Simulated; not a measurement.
# S5Ga2Mn2, PBE +U: a self-consistent calculation at fixed positions

Program: an electronic-structure code (development build), plane waves with its own PAW datasets. The cell is a known structure type with other elements put in, at an estimated volume. It was generated, and needn't be a real material.

## Input

Lengths are in Å, energies in eV and positions fractional. Keys for the starting density, mixing and convergence are left out.

```yaml
crystal:
  lattice:
    - [3.67575434, 0.0, 0.0]
    - [-1.83787766, 3.18329852, 0.0]
    - [-1.83787766, 1.06109918, 14.72529269]
  atoms:
    - { symbol: S, position: [0.607, 0.393, 0.821] }
    - { symbol: S, position: [0.469, 0.531, 0.407] }
    - { symbol: S, position: [0.744, 0.256, 0.232] }
    - { symbol: S, position: [0.005, 0.995, 0.015] }
    - { symbol: S, position: [0.868, 0.132, 0.604] }
    - { symbol: Ga, position: [0.106, 0.894, 0.318] }
    - { symbol: Ga, position: [0.921, 0.079, 0.763] }
    - { symbol: Mn, position: [0.691, 0.309, 0.073] }
    - { symbol: Mn, position: [0.521, 0.479, 0.563] }
kpoints:
  mp_grid: { grid: [6, 6, 2], shift: [0.5, 0.5, 0.5] }
magnetization:
  spin_polarized: true
scf:
  occupations: { method: gaussian, width: 0.0353 }
hamiltonian:
  pseudopotentials: { kind: paw }
  xc: pbe
  hubbard:
    projectors: all-electron-ortho-atomic
    sites: [{ species: Mn, l: d, u_eff: 2.6 }, { species: S, l: p, u_eff: 0.0 }]
    v: [{ species: [Mn, S], l: [d, p], v: 0.77, r_cut: 2.648 }]
basis:
  ecutwfc: 420
```

## Result

- Free energy: -19876.7988 eV per cell, -2208.5332 eV per atom (its zero depends on the PAW datasets)
- Energy extrapolated to zero smearing: -19876.7972 eV per cell
- Valence electrons: 86
- k-points at the start of the run: 36 (the crystal's symmetry wasn't imposed)
- Spin: collinear
- Total spin moment of the cell: about 0.0 μB

Electrons near each atom are the smooth valence density's integral over a sphere (radii in Å: S 1.32, Ga 1.40, Mn 1.40). The spheres may overlap, only waves up to 11 Å⁻¹ are summed, and the values aren't ionic charges. The spin moments are the program's own, from other spheres that don't overlap.

| Atom | Electrons | Spin moment, μB |
|---|---|---|
| S 1 | 5.42 | 0.01 |
| S 2 | 5.45 | 0.01 |
| S 3 | 5.44 | 0.00 |
| S 4 | 5.53 | -0.02 |
| S 5 | 5.78 | 0.07 |
| Ga 6 | 12.04 | -0.01 |
| Ga 7 | 12.31 | 0.00 |
| Mn 8 | 14.44 | -3.90 |
| Mn 9 | 14.76 | 3.76 |

Long-wave Fourier components of the smooth valence density, as its integral over the cell times exp(-iG·r), in electrons:

| h k l | d, Å | Re | Im |
|---|---|---|---|
| 0 0 1 | 14.725 | -5.10 | -0.55 |
| 0 0 2 | 7.363 | -1.19 | -8.22 |
| 0 0 3 | 4.908 | 6.68 | -6.50 |
| 0 0 4 | 3.681 | 5.17 | -37.8 |
| 0 1 0 | 3.175 | 0.70 | -16.3 |
| 1 -1 -1 | 3.175 | 0.71 | -16.3 |
| 1 0 0 | 3.175 | 0.70 | 16.3 |
| 0 1 1 | 3.151 | 12.8 | -10.4 |
| 1 -1 0 | 3.151 | 12.8 | -10.4 |
| 1 0 -1 | 3.151 | 12.8 | 10.4 |
| 0 1 -1 | 3.059 | 0.43 | -9.55 |
| 1 -1 -2 | 3.059 | 0.43 | -9.55 |
| 1 0 1 | 3.059 | 0.43 | 9.55 |
| 0 1 2 | 2.995 | -32.3 | 7.89 |

This state isn't known to be the ground state.
